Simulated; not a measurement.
# Pr2Cu2AlC, PBE: a self-consistent calculation at fixed positions

Program: an electronic-structure code (development build), plane waves with its own PAW datasets. The cell is a known structure type with other elements put in, at an estimated volume. It was generated, and needn't be a real material.

## Input

Lengths are in Å, energies in eV and positions fractional. Keys for the starting density, mixing and convergence are left out.

```yaml
crystal:
  lattice:
    - [-2.10149516, 3.11239065, 4.50123987]
    - [4.20298931, 0.0, 0.0]
    - [2.10149516, 3.11239065, -4.50123987]
  atoms:
    - { symbol: Pr, position: [0.19019, 0.69019, 0.80981] }
    - { symbol: Pr, position: [0.80981, 0.30981, 0.19019] }
    - { symbol: Cu, position: [0.29263, 0.0, 0.29263] }
    - { symbol: Cu, position: [0.70737, 0.0, 0.70737] }
    - { symbol: Al, position: [0.5, 0.5, 0.5] }
    - { symbol: C, position: [0.0, 0.0, 0.0] }
kpoints:
  mp_grid: { grid: [4, 5, 4], shift: [0.5, 0.5, 0.5] }
magnetization:
  spin_polarized: true
scf:
  occupations: { method: cold, width: 0.0189 }
hamiltonian:
  pseudopotentials: { kind: paw }
  xc: pbe
basis:
  ecutwfc: 420
```

## Result

- Free energy: -27908.4538 eV per cell, -4651.4090 eV per atom (its zero depends on the PAW datasets)
- Energy extrapolated to zero smearing: -27908.4540 eV per cell
- Valence electrons: 71
- k-points at the start of the run: 40 (the crystal's symmetry wasn't imposed)
- Spin: collinear
- Total spin moment of the cell: about 4.8 μB

Electrons near each atom are the smooth valence density's integral over a sphere (radii in Å: Pr 1.40, Cu 1.40, Al 1.40, C 1.06). The spheres may overlap, only waves up to 11 Å⁻¹ are summed, and the values aren't ionic charges. The spin moments are the program's own, from other spheres that don't overlap.

| Atom | Electrons | Spin moment, μB |
|---|---|---|
| Pr 1 | 10.43 | 2.10 |
| Pr 2 | 10.43 | 2.10 |
| Cu 3 | 19.07 | -0.01 |
| Cu 4 | 19.07 | -0.01 |
| Al 5 | 2.22 | -0.01 |
| C 6 | 3.86 | -0.04 |

Long-wave Fourier components of the smooth valence density, as its integral over the cell times exp(-iG·r), in electrons:

| h k l | d, Å | Re | Im |
|---|---|---|---|
| 0 0 1 | 5.120 | -0.58 | 0.00 |
| 1 0 0 | 5.120 | -0.58 | 0.00 |
| 1 0 -1 | 4.501 | 25.7 | 0.00 |
| 1 -1 -1 | 3.808 | 28.2 | 0.00 |
| 0 1 0 | 3.808 | 28.3 | 0.00 |
| 0 1 1 | 3.483 | -18.1 | 0.00 |
| 1 -1 0 | 3.483 | -18.1 | 0.00 |
| 1 0 1 | 3.112 | -10.4 | 0.00 |
| 1 -1 -2 | 2.755 | 2.29 | 0.00 |
| 2 -1 -1 | 2.755 | 2.28 | 0.00 |
| 0 1 -1 | 2.755 | 2.28 | 0.00 |
| 1 1 0 | 2.755 | 2.28 | 0.00 |
| 1 0 -2 | 2.703 | -14.2 | 0.00 |
| 2 0 -1 | 2.703 | -14.2 | 0.00 |

This state isn't known to be the ground state. An open f shell has many self-consistent states, and a run often ends in a higher one.
